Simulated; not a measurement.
# F5TiK2, a composed functional +U: a self-consistent calculation at fixed positions

Program: an electronic-structure code (development build), plane waves with its own PAW datasets. The cell is a crystal's, with a point defect. It was generated, and needn't be a real material.

## Input

Lengths are in Å, energies in eV and positions fractional. Keys for the starting density, mixing and convergence are left out.

```yaml
crystal:
  lattice:
    - [5.945705, 0.03299, -0.022069]
    - [-2.944282, 4.817943, 0.016543]
    - [-0.017979, 0.005183, 4.618972]
  atoms:
    - { symbol: F, position: [0.186597, 0.28964, 0.258595] }
    - { symbol: F, position: [0.687654, 0.828563, 0.262258] }
    - { symbol: F, position: [0.793561, 0.156964, 0.759875] }
    - { symbol: F, position: [0.379043, 0.160039, 0.756644] }
    - { symbol: F, position: [0.855266, 0.689656, 0.764106] }
    - { symbol: Ti, position: [0.013089, 0.989459, 0.002217], spin: 1.0 }
    - { symbol: K, position: [0.352589, 0.664009, 0.725657] }
    - { symbol: K, position: [0.64841, 0.326828, 0.277642] }
kpoints:
  mp_grid: { grid: [4, 4, 4], shift: [0.0, 0.0, 0.0] }
magnetization:
  spin_polarized: true
scf:
  occupations: { method: fermi_dirac }
  lower_state_search: "off"
hamiltonian:
  pseudopotentials: { kind: paw }
  xc:
    exchange: { pbe: { weight: 1.0, kappa: 1.055, mu: 0.276 } }
    correlation: { pbe: 1.0 }
  hubbard:
    projectors: all-electron-ortho-atomic
    sites: [{ species: Ti, l: d, u_eff: 2.74 }]
basis:
  ecutwfc: 420
```

## Result

- Free energy: -9708.4960 eV per cell, -1213.5620 eV per atom (its zero depends on the PAW datasets)
- Energy extrapolated to zero smearing: -9708.4960 eV per cell
- Valence electrons: 65
- k-points at the start of the run: 36
- Spin: collinear
- Total spin moment of the cell: about 1.0 μB

Electrons near each atom are the smooth valence density's integral over a sphere (radii in Å: F 0.96, Ti 1.40, K 1.40). The spheres may overlap, only waves up to 11 Å⁻¹ are summed, and the values aren't ionic charges. The spin moments are the program's own, from other spheres that don't overlap.

| Atom | Electrons | Spin moment, μB |
|---|---|---|
| F 1 | 6.74 | -0.01 |
| F 2 | 6.71 | 0.01 |
| F 3 | 6.68 | 0.00 |
| F 4 | 6.70 | 0.01 |
| F 5 | 6.75 | -0.01 |
| Ti 6 | 11.31 | 0.65 |
| K 7 | 7.84 | 0.00 |
| K 8 | 7.86 | 0.00 |

Eigenvalues of the Hubbard occupation matrices (spin up; spin down):

- Ti 6 3d: 0.11 0.12 0.13 0.23 0.99; 0.05 0.10 0.11 0.12 0.21

Long-wave Fourier components of the smooth valence density, as its integral over the cell times exp(-iG·r), in electrons:

| h k l | d, Å | Re | Im |
|---|---|---|---|
| 1 0 0 | 5.090 | 2.01 | 6.45 |
| 1 -1 0 | 5.039 | 13.4 | 0.83 |
| 0 1 0 | 4.834 | 8.75 | -5.24 |
| 0 0 1 | 4.619 | 7.29 | 6.51 |
| 1 0 -1 | 3.430 | 6.26 | -1.05 |
| 1 -1 -1 | 3.418 | 3.65 | 6.03 |
| 1 0 1 | 3.412 | 12.0 | 0.59 |
| 1 -1 1 | 3.392 | 12.3 | -10.1 |
| 0 1 1 | 3.343 | 2.93 | 3.05 |
| 0 1 -1 | 3.336 | 14.1 | -2.07 |
| 2 -1 0 | 2.973 | 12.2 | -3.01 |
| 1 1 0 | 2.847 | 0.47 | 4.33 |
| 1 -2 0 | 2.820 | 11.8 | -3.17 |
| 2 0 0 | 2.545 | -8.51 | 4.40 |

This state isn't known to be the ground state.
